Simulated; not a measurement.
# Li2K2Se2, PBE: a self-consistent calculation at fixed positions

Program: an electronic-structure code (development build), plane waves with its own PAW datasets. The cell is strained, with displaced atoms. It was generated, and needn't be a real material.

## Input

Lengths are in Å, energies in eV and positions fractional. Keys for the starting density, mixing and convergence are left out.

```yaml
crystal:
  lattice:
    - [4.56395, 0.013177, 0.064212]
    - [0.013177, 4.559624, -0.073528]
    - [0.102935, -0.117869, 7.399673]
  atoms:
    - { symbol: Li, position: [0.77085, 0.279402, 0.014295] }
    - { symbol: Li, position: [0.280958, 0.763843, 0.987834] }
    - { symbol: K, position: [0.247143, 0.224445, 0.638456] }
    - { symbol: K, position: [0.766236, 0.716855, 0.34445] }
    - { symbol: Se, position: [0.262102, 0.263813, 0.221505] }
    - { symbol: Se, position: [0.669806, 0.699533, 0.76938] }
kpoints:
  mp_grid: { grid: [4, 4, 3], shift: [0.5, 0.0, 0.5] }
magnetization:
  spin_polarized: false
scf:
  occupations: { method: fermi_dirac }
  lower_state_search: "off"
hamiltonian:
  pseudopotentials: { kind: paw }
  xc: pbe
basis:
  ecutwfc: 420
```

## Result

- Free energy: -14429.8223 eV per cell, -2404.9704 eV per atom (its zero depends on the PAW datasets)
- Energy extrapolated to zero smearing: -14429.8223 eV per cell
- Valence electrons: 56
- k-points at the start of the run: 24
- Spin: not polarised

Electrons near each atom are the smooth valence density's integral over a sphere (radii in Å: Li 1.40, K 1.40, Se 1.40). The spheres may overlap, only waves up to 11 Å⁻¹ are summed, and the values aren't ionic charges.

| Atom | Electrons |
|---|---|
| Li 1 | 2.53 |
| Li 2 | 2.64 |
| K 3 | 7.88 |
| K 4 | 7.87 |
| Se 5 | 15.02 |
| Se 6 | 15.03 |

Long-wave Fourier components of the smooth valence density, as the integral over the cell of the density times exp(-iG·r), in electrons:

| h k l | d, Å | Re | Im |
|---|---|---|---|
| 0 0 1 | 7.395 | 0.26 | -0.39 |
| 1 0 0 | 4.562 | -6.96 | -1.67 |
| 0 1 0 | 4.558 | -5.96 | -0.65 |
| 0 1 -1 | 3.937 | 14.5 | 0.81 |
| 1 0 1 | 3.933 | -15.0 | -6.03 |
| 1 0 -1 | 3.835 | 11.9 | 5.28 |
| 0 1 1 | 3.825 | -15.9 | -1.21 |
| 0 0 2 | 3.697 | -22.9 | -1.76 |
| 1 1 0 | 3.235 | -26.2 | -9.21 |
| 1 -1 0 | 3.214 | 29.3 | -0.02 |
| 1 -1 1 | 2.995 | -8.98 | 1.46 |
| 1 1 -1 | 2.967 | -3.17 | -4.39 |
| 1 1 1 | 2.961 | 16.5 | 2.69 |
| 0 1 -2 | 2.918 | 20.2 | 1.30 |

This state isn't known to be the ground state.
